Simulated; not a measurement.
# Ti2Gd2Pd2, PBE0: a self-consistent calculation at fixed positions

Program: an electronic-structure code (development build), plane waves with its own PAW datasets. The cell is a known structure type with other elements put in, at an estimated volume. It was generated, and needn't be a real material.

## Input

Lengths are in Å, energies in eV and positions fractional. Keys for the starting density, mixing and convergence are left out.

```yaml
crystal:
  lattice:
    - [4.076329, 0.0, 0.0]
    - [0.0, 4.076329, 0.0]
    - [0.0, 0.0, 7.69727]
  atoms:
    - { symbol: Ti, position: [0.75, 0.25, 0.0] }
    - { symbol: Ti, position: [0.25, 0.75, 0.0] }
    - { symbol: Gd, position: [0.25, 0.25, 0.651] }
    - { symbol: Gd, position: [0.75, 0.75, 0.349] }
    - { symbol: Pd, position: [0.25, 0.25, 0.244] }
    - { symbol: Pd, position: [0.75, 0.75, 0.756] }
kpoints:
  mp_grid: { grid: [3, 3, 1], shift: [0, 0, 0] }
magnetization:
  spin_polarized: false
scf:
  occupations: { method: methfessel_paxton, width: 0.1257 }
hamiltonian:
  pseudopotentials: { kind: paw }
  xc: pbe0
basis:
  ecutwfc: 420
```

## Result

The hybrid ran on the mesh above. Its free energy and density were then corrected to a 5×5×3 mesh, by adding the change that a PBE run showed between the two meshes.

- Free energy: -37597.2539 eV per cell, -6266.2090 eV per atom (its zero depends on the PAW datasets)
- Valence electrons: 96
- Spin: not polarised

Electrons near each atom are the smooth valence density's integral over a sphere (radii in Å: Ti 1.40, Gd 1.40, Pd 1.40). The spheres may overlap, only waves up to 11 Å⁻¹ are summed, and the values aren't ionic charges.

| Atom | Electrons |
|---|---|
| Ti 1 | 10.80 |
| Ti 2 | 10.80 |
| Gd 3 | 15.95 |
| Gd 4 | 15.95 |
| Pd 5 | 17.50 |
| Pd 6 | 17.50 |

Long-wave Fourier components of the smooth valence density, as its integral over the cell times exp(-iG·r), in electrons:

| h k l | d, Å | Re | Im |
|---|---|---|---|
| 0 0 1 | 7.697 | 4.26 | 0.00 |
| 0 0 2 | 3.849 | -18.4 | 0.00 |
| 0 1 1 | 3.602 | -6.74 | 0.00 |
| 0 1 -1 | 3.602 | 6.74 | 0.00 |
| 1 0 1 | 3.602 | -6.74 | 0.00 |
| 1 0 -1 | 3.602 | 6.74 | 0.00 |
| 1 1 0 | 2.882 | -29.3 | 0.00 |
| 1 -1 0 | 2.882 | 29.4 | 0.00 |
| 0 1 2 | 2.798 | -20.6 | 0.00 |
| 0 1 -2 | 2.798 | 20.6 | 0.00 |
| 1 0 2 | 2.798 | -20.6 | 0.00 |
| 1 0 -2 | 2.798 | 20.6 | 0.00 |
| 1 1 1 | 2.699 | 23.6 | 0.00 |
| 1 1 -1 | 2.699 | 23.6 | 0.00 |

This state isn't known to be the ground state.
